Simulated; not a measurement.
# C2PdRb2, a composed functional: a self-consistent calculation at fixed positions

Program: an electronic-structure code (development build), plane waves with its own PAW datasets. The cell is a known structure type with other elements put in, at an estimated volume. It was generated, and needn't be a real material.

## Input

Lengths are in Å, energies in eV and positions fractional. Keys for the starting density, mixing and convergence are left out.

```yaml
crystal:
  lattice:
    - [5.32710573, 0.0, 0.0]
    - [-2.66355237, 4.61341142, 0.0]
    - [0.0, 0.0, 5.18392641]
  atoms:
    - { symbol: C, position: [0.0, 0.0, 0.3794] }
    - { symbol: C, position: [0.0, 0.0, 0.6206] }
    - { symbol: Pd, position: [0.0, 0.0, 0.0] }
    - { symbol: Rb, position: [0.3333, 0.6667, 0.2758] }
    - { symbol: Rb, position: [0.6667, 0.3333, 0.7242] }
kpoints:
  mp_grid: { grid: [4, 4, 4], shift: [0.0, 0.0, 0.5] }
magnetization:
  spin_polarized: false
scf:
  occupations: { method: fermi_dirac }
  lower_state_search: "off"
hamiltonian:
  pseudopotentials: { kind: paw }
  xc: { exchange: r2scan, correlation: pbesol }
basis:
  ecutwfc: 500
```

## Result

- Free energy: -14068.5319 eV per cell, -2813.7064 eV per atom (its zero depends on the PAW datasets)
- Energy extrapolated to zero smearing: -14068.5319 eV per cell
- Valence electrons: 44
- k-points at the start of the run: 20
- Spin: not polarised

Electrons near each atom are the smooth valence density's integral over a sphere (radii in Å: C 1.06, Pd 1.40, Rb 1.40). The spheres may overlap, only waves up to 11 Å⁻¹ are summed, and the values aren't ionic charges.

| Atom | Electrons |
|---|---|
| C 1 | 4.36 |
| C 2 | 4.36 |
| Pd 3 | 17.68 |
| Rb 4 | 7.49 |
| Rb 5 | 7.49 |

Long-wave Fourier components of the smooth valence density, as its integral over the cell times exp(-iG·r), in electrons:

| h k l | d, Å | Re | Im |
|---|---|---|---|
| 0 0 1 | 5.184 | 8.42 | 0.00 |
| 0 1 0 | 4.613 | 15.4 | 0.00 |
| 1 0 0 | 4.613 | 15.4 | 0.00 |
| 1 -1 0 | 4.613 | 15.4 | 0.00 |
| 0 1 1 | 3.446 | 18.2 | 0.00 |
| 0 1 -1 | 3.446 | 1.35 | 0.00 |
| 1 0 1 | 3.446 | 1.35 | 0.00 |
| 1 0 -1 | 3.446 | 18.2 | 0.00 |
| 1 -1 1 | 3.446 | 18.2 | 0.00 |
| 1 -1 -1 | 3.446 | 1.35 | 0.00 |
| 1 1 0 | 2.664 | 21.5 | 0.00 |
| 1 -2 0 | 2.664 | 21.5 | 0.00 |
| 2 -1 0 | 2.664 | 21.5 | 0.00 |
| 0 0 2 | 2.592 | 4.17 | 0.00 |

This state isn't known to be the ground state.
